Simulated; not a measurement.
# Pb2Tl4Zr2Se8, a composed functional: a self-consistent calculation at fixed positions

Program: an electronic-structure code (development build), plane waves with its own PAW datasets. The cell is a slab in vacuum. It was generated, and needn't be a real material.

## Input

Lengths are in Å, energies in eV and positions fractional. Keys for the starting density, mixing and convergence are left out.

```yaml
crystal:
  lattice:
    - [11.172531, 0.0, 0.0]
    - [-1.03408, -9.198908, 0.0]
    - [0.0, 0.0, 20.93905144]
  atoms:
    - { symbol: Pb, position: [0.19911, 0.711823, 0.59405993] }
    - { symbol: Pb, position: [0.308528, 0.969104, 0.40594007] }
    - { symbol: Tl, position: [0.253766, 0.21903, 0.56737958] }
    - { symbol: Tl, position: [0.935327, 0.367302, 0.47869947] }
    - { symbol: Tl, position: [0.300906, 0.408468, 0.41145446] }
    - { symbol: Tl, position: [0.60019, 0.276532, 0.52030883] }
    - { symbol: Zr, position: [0.958638, 0.859293, 0.47000684] }
    - { symbol: Zr, position: [0.591023, 0.778899, 0.52962216] }
    - { symbol: Se, position: [0.112005, 0.126191, 0.41799764] }
    - { symbol: Se, position: [0.791166, 0.614004, 0.49633385] }
    - { symbol: Se, position: [0.432132, 0.55567, 0.56513708] }
    - { symbol: Se, position: [0.739337, 0.016291, 0.49320095] }
    - { symbol: Se, position: [0.037389, 0.937487, 0.58848901] }
    - { symbol: Se, position: [0.115802, 0.668069, 0.44715134] }
    - { symbol: Se, position: [0.515686, 0.769967, 0.41028197] }
    - { symbol: Se, position: [0.421129, 0.003445, 0.55620947] }
kpoints:
  mp_grid: { grid: [2, 2, 1], shift: [0.5, 0.0, 0.0] }
magnetization:
  spin_polarized: false
scf:
  occupations: { method: fermi_dirac, width: 0.0119 }
  lower_state_search: "off"
hamiltonian:
  pseudopotentials: { kind: paw }
  xc: { exchange: rpbe, correlation: lda }
efield:
  axis: 3
  dipole_correction: true
basis:
  ecutwfc: 420
```

## Result

- Free energy: -122848.7152 eV per cell, -7678.0447 eV per atom (its zero depends on the PAW datasets)
- Energy extrapolated to zero smearing: -122848.7152 eV per cell
- Valence electrons: 232
- k-points at the start of the run: 2
- Spin: not polarised

Electrons near each atom are the smooth valence density's integral over a sphere (radii in Å: Pb 1.40, Tl 1.40, Zr 1.40, Se 1.40). The spheres may overlap, only waves up to 11 Å⁻¹ are summed, and the values aren't ionic charges.

| Atom | Electrons |
|---|---|
| Pb 1 | 11.78 |
| Pb 2 | 11.82 |
| Tl 3 | 11.16 |
| Tl 4 | 11.15 |
| Tl 5 | 11.12 |
| Tl 6 | 11.16 |
| Zr 7 | 9.72 |
| Zr 8 | 9.79 |
| Se 9 | 14.98 |
| Se 10 | 15.01 |
| Se 11 | 14.99 |
| Se 12 | 15.01 |
| Se 13 | 14.95 |
| Se 14 | 14.97 |
| Se 15 | 14.94 |
| Se 16 | 14.94 |

Long-wave Fourier components of the smooth valence density, as its integral over the cell times exp(-iG·r), in electrons:

| h k l | d, Å | Re | Im |
|---|---|---|---|
| 0 0 1 | 20.939 | -211 | -3.93 |
| 1 0 0 | 11.103 | -3.88 | -33.2 |
| 0 0 2 | 10.470 | 154 | 5.57 |
| 1 0 1 | 9.809 | 2.00 | 19.6 |
| 1 0 -1 | 9.809 | 4.45 | 26.5 |
| 0 1 0 | 9.199 | 24.7 | 32.3 |
| 0 1 1 | 8.422 | -22.8 | -28.1 |
| 0 1 -1 | 8.422 | -19.0 | -28.6 |
| 1 0 2 | 7.617 | -0.07 | 13.3 |
| 1 0 -2 | 7.617 | -2.81 | -6.71 |
| 1 -1 0 | 7.508 | 12.6 | -1.33 |
| 1 -1 1 | 7.067 | -0.95 | 1.97 |
| 1 -1 -1 | 7.067 | -19.4 | 1.28 |
| 0 0 3 | 6.980 | -82.4 | -3.91 |

This state isn't known to be the ground state.
